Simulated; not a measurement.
# TeLi2, revPBE with spin-orbit coupling: a self-consistent calculation at fixed positions

Program: an electronic-structure code (development build), plane waves with its own PAW datasets. The cell matches entry 1010875 of the Crystallography Open Database, at 0.983 times its volume per atom.

## Input

Lengths are in Å, energies in eV and positions fractional. Keys for the starting density, mixing and convergence are left out.

```yaml
crystal:
  lattice:
    - [0.0, 3.232931, 3.232931]
    - [3.232931, 0.0, 3.232931]
    - [3.232931, 3.232931, 0.0]
  atoms:
    - { symbol: Te, position: [0.0, 0.0, 0.0] }
    - { symbol: Li, position: [0.25, 0.25, 0.25] }
    - { symbol: Li, position: [0.75, 0.75, 0.75] }
kpoints:
  mp_grid: { grid: [5, 5, 5], shift: [0.0, 0.0, 0.0] }
magnetization:
  noncollinear: true
  spin_orbit: true
scf:
  occupations: { method: fermi_dirac }
hamiltonian:
  pseudopotentials: { kind: paw_fr }
  xc: revpbe
basis:
  ecutwfc: 420
```

## Result

- Free energy: -7402.5847 eV per cell, -2467.5282 eV per atom (its zero depends on the PAW datasets)
- Energy extrapolated to zero smearing: -7402.5847 eV per cell
- Valence electrons: 22
- k-points at the start of the run: 10
- Spin: spinor wavefunctions, with every site's spin moment under 0.01 μB

Electrons near each atom are the smooth valence density's integral over a sphere (radii in Å: Te 1.40, Li 1.40). The spheres may overlap, only waves up to 11 Å⁻¹ are summed, and the values aren't ionic charges.

| Atom | Electrons |
|---|---|
| Te 1 | 14.27 |
| Li 2 | 2.64 |
| Li 3 | 2.64 |

Long-wave Fourier components of the smooth valence density, as its integral over the cell times exp(-iG·r), in electrons:

| h k l | d, Å | Re | Im |
|---|---|---|---|
| 1 1 1 | 3.733 | 11.2 | 0.00 |
| 0 0 1 | 3.733 | 11.2 | 0.00 |
| 0 1 0 | 3.733 | 11.2 | 0.00 |
| 1 0 0 | 3.733 | 11.2 | 0.00 |
| 0 1 1 | 3.233 | 6.26 | 0.00 |
| 1 0 1 | 3.233 | 6.26 | 0.00 |
| 1 1 0 | 3.233 | 6.26 | 0.00 |
| 1 1 2 | 2.286 | 10.2 | 0.00 |
| 1 2 1 | 2.286 | 10.2 | 0.00 |
| 1 -1 0 | 2.286 | 10.2 | 0.00 |
| 2 1 1 | 2.286 | 10.2 | 0.00 |
| 0 1 -1 | 2.286 | 10.2 | 0.00 |
| 1 0 -1 | 2.286 | 10.2 | 0.00 |
| 1 2 2 | 1.950 | 5.69 | 0.00 |

This state isn't known to be the ground state.
